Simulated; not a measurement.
# H12Ce2, PBE: a self-consistent calculation at fixed positions

Program: an electronic-structure code (development build), plane waves with its own PAW datasets. The cell is a known structure type with other elements put in, then strained and with its atoms displaced. It was generated, and needn't be a real material.

## Input

Lengths are in Å, energies in eV and positions fractional. Keys for the starting density, mixing and convergence are left out.

```yaml
crystal:
  lattice:
    - [4.809414, -0.024359, -0.192764]
    - [-0.024359, 4.754694, 0.002877]
    - [-0.244395, 0.003648, 6.092306]
  atoms:
    - { symbol: H, position: [0.983036, 0.014685, 0.164883] }
    - { symbol: H, position: [0.978244, 0.985186, 0.820852] }
    - { symbol: H, position: [0.507831, 0.524531, 0.849778] }
    - { symbol: H, position: [0.473937, 0.502998, 0.165762] }
    - { symbol: H, position: [0.297916, 0.803623, 0.340437] }
    - { symbol: H, position: [0.211423, 0.335864, 0.353142] }
    - { symbol: H, position: [0.70621, 0.217923, 0.355887] }
    - { symbol: H, position: [0.789312, 0.692981, 0.360696] }
    - { symbol: H, position: [0.298451, 0.212588, 0.632459] }
    - { symbol: H, position: [0.221801, 0.711118, 0.655283] }
    - { symbol: H, position: [0.686484, 0.798861, 0.643234] }
    - { symbol: H, position: [0.812407, 0.298801, 0.642331] }
    - { symbol: Ce, position: [0.033697, 0.496283, 0.011737] }
    - { symbol: Ce, position: [0.513998, 0.99719, 0.006364] }
kpoints:
  mp_grid: { grid: [4, 4, 3], shift: [0.0, 0.0, 0.0] }
magnetization:
  spin_polarized: false
scf:
  occupations: { method: fermi_dirac }
  lower_state_search: "off"
hamiltonian:
  pseudopotentials: { kind: paw }
  xc: pbe
basis:
  ecutwfc: 420
```

## Result

- Free energy: -13332.4142 eV per cell, -952.3153 eV per atom (its zero depends on the PAW datasets)
- Energy extrapolated to zero smearing: -13332.2576 eV per cell
- Valence electrons: 36
- k-points at the start of the run: 26
- Spin: not polarised

Electrons near each atom are the smooth valence density's integral over a sphere (radii in Å: H 0.66, Ce 1.40). The spheres may overlap, only waves up to 11 Å⁻¹ are summed, and the values aren't ionic charges.

| Atom | Electrons |
|---|---|
| H 1 | 0.56 |
| H 2 | 0.52 |
| H 3 | 0.55 |
| H 4 | 0.56 |
| H 5 | 0.50 |
| H 6 | 0.51 |
| H 7 | 0.49 |
| H 8 | 0.48 |
| H 9 | 0.48 |
| H 10 | 0.48 |
| H 11 | 0.47 |
| H 12 | 0.48 |
| Ce 13 | 9.32 |
| Ce 14 | 9.30 |

Long-wave Fourier components of the smooth valence density, as its integral over the cell times exp(-iG·r), in electrons:

| h k l | d, Å | Re | Im |
|---|---|---|---|
| 0 0 1 | 6.078 | 15.5 | -1.15 |
| 1 0 0 | 4.798 | -0.32 | -0.97 |
| 0 1 0 | 4.755 | -0.29 | 0.16 |
| 1 0 -1 | 3.921 | 0.10 | -0.65 |
| 0 1 1 | 3.746 | -0.18 | 0.63 |
| 0 1 -1 | 3.744 | 0.29 | -0.26 |
| 1 0 1 | 3.627 | -0.40 | -0.90 |
| 1 -1 0 | 3.394 | -8.46 | 2.56 |
| 1 1 0 | 3.360 | -8.13 | 1.42 |
| 0 0 2 | 3.039 | 6.50 | -1.09 |
| 1 -1 -1 | 3.038 | -7.69 | 1.19 |
| 1 1 -1 | 3.013 | -7.61 | 0.86 |
| 1 -1 1 | 2.894 | -6.73 | 2.11 |
| 1 1 1 | 2.874 | -6.41 | 1.64 |

This state isn't known to be the ground state.
